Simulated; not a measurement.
# NbN, PBE with spin-orbit coupling: a self-consistent calculation at fixed positions

Program: an electronic-structure code (development build), plane waves with its own PAW datasets. The cell matches entry 1011319 of the Crystallography Open Database, at 0.981 times its volume per atom.

## Input

Lengths are in Å, energies in eV and positions fractional. Keys for the starting density, mixing and convergence are left out.

```yaml
crystal:
  lattice:
    - [0.0, 2.191027, 2.191027]
    - [2.191027, 0.0, 2.191027]
    - [2.191027, 2.191027, 0.0]
  atoms:
    - { symbol: Nb, position: [0.5, 0.5, 0.5], spin: 1, spin_axis: [0.70711, 0.70711, 0.0] }
    - { symbol: "N", position: [0.0, 0.0, 0.0] }
kpoints:
  mp_grid: { grid: [7, 7, 7], shift: [0.0, 0.0, 0.0] }
magnetization:
  noncollinear: true
  spin_orbit: true
scf:
  occupations: { method: fermi_dirac }
hamiltonian:
  pseudopotentials: { kind: paw_fr }
  xc: pbe
basis:
  ecutwfc: 420
```

## Result

- Free energy: -4939.2257 eV per cell, -2469.6128 eV per atom (its zero depends on the PAW datasets)
- Energy extrapolated to zero smearing: -4939.2104 eV per cell
- Valence electrons: 18
- k-points at the start of the run: 64
- Spin: spinor wavefunctions, with every site's spin moment under 0.01 μB

Electrons near each atom are the smooth valence density's integral over a sphere (radii in Å: Nb 1.40, N 1.02). The spheres may overlap, only waves up to 11 Å⁻¹ are summed, and the values aren't ionic charges.

| Atom | Electrons |
|---|---|
| Nb 1 | 11.80 |
| N 2 | 5.11 |

Long-wave Fourier components of the smooth valence density, as its integral over the cell times exp(-iG·r), in electrons:

| h k l | d, Å | Re | Im |
|---|---|---|---|
| 0 0 1 | 2.530 | -2.58 | 0.00 |
| 0 1 0 | 2.530 | -2.58 | 0.00 |
| 1 0 0 | 2.530 | -2.58 | 0.00 |
| 1 1 1 | 2.530 | -2.58 | 0.00 |
| 0 1 1 | 2.191 | 6.79 | 0.00 |
| 1 0 1 | 2.191 | 6.79 | 0.00 |
| 1 1 0 | 2.191 | 6.79 | 0.00 |
| 0 1 -1 | 1.549 | 3.14 | 0.00 |
| 1 0 -1 | 1.549 | 3.14 | 0.00 |
| 1 1 2 | 1.549 | 3.14 | 0.00 |
| 1 2 1 | 1.549 | 3.14 | 0.00 |
| 1 -1 0 | 1.549 | 3.14 | 0.00 |
| 2 1 1 | 1.549 | 3.14 | 0.00 |
| 0 1 2 | 1.321 | -0.41 | 0.00 |

This state isn't known to be the ground state.
